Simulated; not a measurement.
# C2Se4, revPBE with spin-orbit coupling: a self-consistent calculation at fixed positions

Program: an electronic-structure code (development build), plane waves with its own PAW datasets. The cell is a known structure type with other elements put in, at an estimated volume. It was generated, and needn't be a real material.

## Input

Lengths are in Å, energies in eV and positions fractional. Keys for the starting density, mixing and convergence are left out.

```yaml
crystal:
  lattice:
    - [3.176786, 2.815286, 0.0]
    - [3.176786, -2.815286, 0.0]
    - [0.0, 0.0, -8.795731]
  atoms:
    - { symbol: C, position: [0.0, 0.0, 0.0] }
    - { symbol: C, position: [0.5, 0.5, 0.5] }
    - { symbol: Se, position: [0.21394, 0.78606, 0.87669] }
    - { symbol: Se, position: [0.28606, 0.71394, 0.37669] }
    - { symbol: Se, position: [0.78606, 0.21394, 0.12331] }
    - { symbol: Se, position: [0.71394, 0.28606, 0.62331] }
kpoints:
  mp_grid: { grid: [4, 4, 2], shift: [0.5, 0.5, 0.5] }
magnetization:
  noncollinear: true
  spin_orbit: true
scf:
  occupations: { method: fermi_dirac, width: 0.0102 }
hamiltonian:
  pseudopotentials: { kind: paw_fr }
  xc: revpbe
basis:
  ecutwfc: 420
```

## Result

- Free energy: -22393.3163 eV per cell, -3732.2194 eV per atom (its zero depends on the PAW datasets)
- Energy extrapolated to zero smearing: -22393.3163 eV per cell
- Valence electrons: 72
- k-points at the start of the run: 6
- Spin: spinor wavefunctions, with every site's spin moment under 0.01 μB

Electrons near each atom are the smooth valence density's integral over a sphere (radii in Å: C 1.06, Se 1.40). The spheres may overlap, only waves up to 11 Å⁻¹ are summed, and the values aren't ionic charges.

| Atom | Electrons |
|---|---|
| C 1 | 4.39 |
| C 2 | 4.39 |
| Se 3 | 15.50 |
| Se 4 | 15.50 |
| Se 5 | 15.50 |
| Se 6 | 15.50 |

Long-wave Fourier components of the smooth valence density, as its integral over the cell times exp(-iG·r), in electrons:

| h k l | d, Å | Re | Im |
|---|---|---|---|
| 0 0 2 | 4.398 | 7.36 | 0.00 |
| 0 1 1 | 3.800 | 13.5 | 0.00 |
| 0 1 -1 | 3.800 | 13.5 | 0.00 |
| 1 0 1 | 3.800 | 13.5 | 0.00 |
| 1 0 -1 | 3.800 | 13.5 | 0.00 |
| 1 1 0 | 3.177 | 49.6 | 0.00 |
| 0 1 2 | 3.043 | -42.7 | 0.00 |
| 0 1 -2 | 3.043 | 42.7 | 0.00 |
| 1 0 2 | 3.043 | 42.7 | 0.00 |
| 1 0 -2 | 3.043 | -42.7 | 0.00 |
| 1 -1 0 | 2.815 | -33.2 | 0.00 |
| 1 -1 1 | 2.681 | 12.5 | 0.00 |
| 1 -1 -1 | 2.681 | -12.5 | 0.00 |
| 1 1 2 | 2.575 | 4.74 | 0.00 |

This state isn't known to be the ground state.
